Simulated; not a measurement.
# Sr2InTaO6, r2SCAN: a self-consistent calculation at fixed positions

Program: an electronic-structure code (development build), plane waves with its own PAW datasets. The cell is strained, with displaced atoms. It was generated, and needn't be a real material. It carries a charge of +1 e.

## Input

Lengths are in Å, energies in eV and positions fractional. Keys for the starting density, mixing and convergence are left out.

```yaml
crystal:
  lattice:
    - [-0.007146, 4.220033, 4.196334]
    - [4.208256, -0.006139, 4.195327]
    - [4.210427, 4.221198, -0.008311]
  atoms:
    - { symbol: Sr, position: [0.233238, 0.263014, 0.264036], spin: 0.1 }
    - { symbol: Sr, position: [0.751527, 0.755629, 0.750158], spin: 0.1 }
    - { symbol: In, position: [0.975179, 0.97294, 0.009091], spin: 0.1 }
    - { symbol: Ta, position: [0.492787, 0.493952, 0.499523], spin: 0.1 }
    - { symbol: O, position: [0.725515, 0.280731, 0.267215], spin: 0.1 }
    - { symbol: O, position: [0.264791, 0.727284, 0.249406], spin: 0.1 }
    - { symbol: O, position: [0.259612, 0.720884, 0.73872], spin: 0.1 }
    - { symbol: O, position: [0.742469, 0.251491, 0.770824], spin: 0.1 }
    - { symbol: O, position: [0.263093, 0.271447, 0.708086], spin: 0.1 }
    - { symbol: O, position: [0.739921, 0.744477, 0.25205], spin: 0.1 }
kpoints:
  mp_grid: { grid: [4, 4, 4], shift: [0.5, 0.0, 0.0] }
magnetization:
  spin_polarized: true
scf:
  occupations: { method: fermi_dirac, width: 0.0702 }
hamiltonian:
  pseudopotentials: { kind: paw }
  xc: r2scan
basis:
  ecutwfc: 500
total_charge: 1.0
```

## Result

- Free energy: -26097.8492 eV per cell, -2609.7849 eV per atom (its zero depends on the PAW datasets)
- Energy extrapolated to zero smearing: -26097.8099 eV per cell
- Valence electrons: 81
- k-points at the start of the run: 32
- Spin: collinear
- Total spin moment of the cell: about 1.0 μB

Electrons near each atom are the smooth valence density's integral over a sphere (radii in Å: Sr 1.40, In 1.40, Ta 1.40, O 0.95). The spheres may overlap, only waves up to 11 Å⁻¹ are summed, and the values aren't ionic charges. The spin moments are the program's own, from other spheres that don't overlap.

| Atom | Electrons | Spin moment, μB |
|---|---|---|
| Sr 1 | 7.88 | 0.00 |
| Sr 2 | 7.87 | -0.01 |
| In 3 | 11.66 | 0.00 |
| Ta 4 | 11.82 | -0.02 |
| O 5 | 5.71 | 0.15 |
| O 6 | 5.64 | 0.19 |
| O 7 | 5.69 | 0.15 |
| O 8 | 5.65 | 0.18 |
| O 9 | 5.68 | 0.18 |
| O 10 | 5.73 | 0.12 |

Long-wave Fourier components of the smooth valence density, as the integral over the cell of the density times exp(-iG·r), in electrons:

| h k l | d, Å | Re | Im |
|---|---|---|---|
| 0 0 1 | 4.868 | -1.72 | -0.80 |
| 1 0 0 | 4.867 | -1.42 | 1.15 |
| 0 1 0 | 4.865 | -3.66 | 1.37 |
| 1 1 1 | 4.856 | -0.81 | 1.82 |
| 1 0 1 | 4.224 | 15.9 | 3.77 |
| 0 1 1 | 4.213 | 16.3 | 3.80 |
| 1 1 0 | 4.200 | 15.5 | 5.39 |
| 1 -1 0 | 2.985 | 14.4 | 1.64 |
| 1 1 2 | 2.981 | 13.9 | 3.66 |
| 0 1 -1 | 2.981 | 14.1 | 2.27 |
| 1 0 -1 | 2.978 | 14.0 | 3.68 |
| 2 1 1 | 2.976 | 13.2 | 4.37 |
| 1 2 1 | 2.971 | 13.5 | 3.06 |
| 1 -1 1 | 2.547 | -0.69 | -0.89 |

This state isn't known to be the ground state.
